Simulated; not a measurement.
# Ge12, r2SCAN: a self-consistent calculation at fixed positions

Program: an electronic-structure code (development build), plane waves with its own PAW datasets. The cell matches entry 9011057 of the Crystallography Open Database, at 0.984 times its volume per atom.

## Input

Lengths are in Å, energies in eV and positions fractional. Keys for the starting density, mixing and convergence are left out.

```yaml
crystal:
  lattice:
    - [5.8975475, 0.0, 0.0]
    - [0.0, 5.8975475, 0.0]
    - [0.0, 0.0, 6.94180127]
  atoms:
    - { symbol: Ge, position: [0.0912, 0.0912, 0.0] }
    - { symbol: Ge, position: [0.4088, 0.5912, 0.75] }
    - { symbol: Ge, position: [0.9088, 0.9088, 0.5] }
    - { symbol: Ge, position: [0.5912, 0.4088, 0.25] }
    - { symbol: Ge, position: [0.173, 0.3784, 0.2486] }
    - { symbol: Ge, position: [0.1216, 0.673, 0.9986] }
    - { symbol: Ge, position: [0.827, 0.6216, 0.7486] }
    - { symbol: Ge, position: [0.8784, 0.327, 0.4986] }
    - { symbol: Ge, position: [0.673, 0.1216, 0.0014] }
    - { symbol: Ge, position: [0.6216, 0.827, 0.2514] }
    - { symbol: Ge, position: [0.327, 0.8784, 0.5014] }
    - { symbol: Ge, position: [0.3784, 0.173, 0.7514] }
kpoints:
  mp_grid: { grid: [3, 3, 3], shift: [0.5, 0.5, 0.0] }
magnetization:
  spin_polarized: false
scf:
  occupations: { method: fermi_dirac }
  lower_state_search: "off"
hamiltonian:
  pseudopotentials: { kind: paw }
  xc: r2scan
basis:
  ecutwfc: 500
```

## Result

- Free energy: -51632.6284 eV per cell, -4302.7190 eV per atom (its zero depends on the PAW datasets)
- Energy extrapolated to zero smearing: -51632.6280 eV per cell
- Valence electrons: 168
- k-points at the start of the run: 6
- Spin: not polarised

Electrons near each atom are the smooth valence density's integral over a sphere (radii in Å: Ge 1.40). The spheres may overlap, only waves up to 11 Å⁻¹ are summed, and the values aren't ionic charges.

| Atom | Electrons |
|---|---|
| Ge 1 | 13.06 |
| Ge 2 | 13.06 |
| Ge 3 | 13.06 |
| Ge 4 | 13.06 |
| Ge 5 | 13.08 |
| Ge 6 | 13.08 |
| Ge 7 | 13.08 |
| Ge 8 | 13.08 |
| Ge 9 | 13.08 |
| Ge 10 | 13.08 |
| Ge 11 | 13.08 |
| Ge 12 | 13.08 |

Long-wave Fourier components of the smooth valence density, as its integral over the cell times exp(-iG·r), in electrons:

| h k l | d, Å | Re | Im |
|---|---|---|---|
| 0 1 1 | 4.495 | -8.43 | -8.43 |
| 0 1 -1 | 4.495 | 8.43 | -8.43 |
| 1 0 1 | 4.495 | 8.43 | -8.43 |
| 1 0 -1 | 4.495 | -8.43 | -8.43 |
| 1 1 0 | 4.170 | 1.60 | 0.00 |
| 1 -1 0 | 4.170 | 1.60 | 0.00 |
| 1 1 1 | 3.575 | 0.00 | 21.5 |
| 1 1 -1 | 3.575 | 0.00 | 21.5 |
| 1 -1 1 | 3.575 | 21.5 | 0.00 |
| 1 -1 -1 | 3.575 | -21.5 | 0.00 |
| 0 1 2 | 2.991 | 42.4 | 0.00 |
| 0 1 -2 | 2.991 | 42.4 | 0.00 |
| 1 0 2 | 2.991 | 42.4 | 0.00 |
| 1 0 -2 | 2.991 | 42.4 | 0.00 |

This state isn't known to be the ground state.
